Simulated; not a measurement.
# RuS4Cu2Ge, PBE: a self-consistent calculation at fixed positions

Program: an electronic-structure code (development build), plane waves with its own PAW datasets. The cell is a known structure type with other elements put in, then strained and with its atoms displaced. It was generated, and needn't be a real material.

## Input

Lengths are in Å, energies in eV and positions fractional. Keys for the starting density, mixing and convergence are left out.

```yaml
crystal:
  lattice:
    - [0.045459, 5.390208, -0.177441]
    - [5.133609, 0.045459, -0.143452]
    - [2.731354, 2.893256, -5.681136]
  atoms:
    - { symbol: Ru, position: [0.989236, 0.956097, 0.037238] }
    - { symbol: S, position: [0.388859, 0.392463, 0.721646] }
    - { symbol: S, position: [0.599086, 0.112414, 0.278061] }
    - { symbol: S, position: [0.858005, 0.881782, 0.761799] }
    - { symbol: S, position: [0.134576, 0.596437, 0.267773] }
    - { symbol: Cu, position: [0.769148, 0.26584, 0.464948] }
    - { symbol: Cu, position: [0.245449, 0.78614, 0.499242] }
    - { symbol: Ge, position: [0.479779, 0.480938, 0.027752] }
kpoints:
  mp_grid: { grid: [4, 4, 3], shift: [0.0, 0.5, 0.5] }
magnetization:
  spin_polarized: false
scf:
  occupations: { method: fermi_dirac }
  lower_state_search: "off"
hamiltonian:
  pseudopotentials: { kind: paw }
  xc: pbe
basis:
  ecutwfc: 420
```

## Result

- Free energy: -27032.3731 eV per cell, -3379.0466 eV per atom (its zero depends on the PAW datasets)
- Energy extrapolated to zero smearing: -27032.2820 eV per cell
- Valence electrons: 92
- k-points at the start of the run: 24
- Spin: not polarised

Electrons near each atom are the smooth valence density's integral over a sphere (radii in Å: Ru 1.40, S 1.32, Cu 1.40, Ge 1.40). The spheres may overlap, only waves up to 11 Å⁻¹ are summed, and the values aren't ionic charges.

| Atom | Electrons |
|---|---|
| Ru 1 | 15.05 |
| S 2 | 5.28 |
| S 3 | 5.68 |
| S 4 | 5.39 |
| S 5 | 5.74 |
| Cu 6 | 18.88 |
| Cu 7 | 18.92 |
| Ge 8 | 13.14 |

Long-wave Fourier components of the smooth valence density, as its integral over the cell times exp(-iG·r), in electrons:

| h k l | d, Å | Re | Im |
|---|---|---|---|
| 0 0 1 | 5.506 | -10.9 | -9.05 |
| 1 0 1 | 4.962 | 1.97 | -0.80 |
| 0 1 1 | 4.745 | -4.47 | 2.51 |
| 1 0 0 | 4.717 | 2.52 | -0.87 |
| 0 1 0 | 4.557 | 2.40 | 1.58 |
| 1 1 1 | 3.740 | -9.46 | 5.43 |
| 1 -1 0 | 3.685 | -9.32 | -4.79 |
| 1 1 2 | 3.220 | 48.9 | -13.4 |
| 1 0 2 | 3.127 | -4.90 | -1.84 |
| 1 -1 1 | 3.071 | 47.5 | 11.4 |
| 0 1 2 | 3.062 | 7.95 | 1.98 |
| 1 -1 -1 | 3.054 | 48.2 | -8.35 |
| 1 1 0 | 2.981 | 46.0 | 9.62 |
| 1 0 -1 | 2.946 | -3.67 | 1.19 |

This state isn't known to be the ground state.
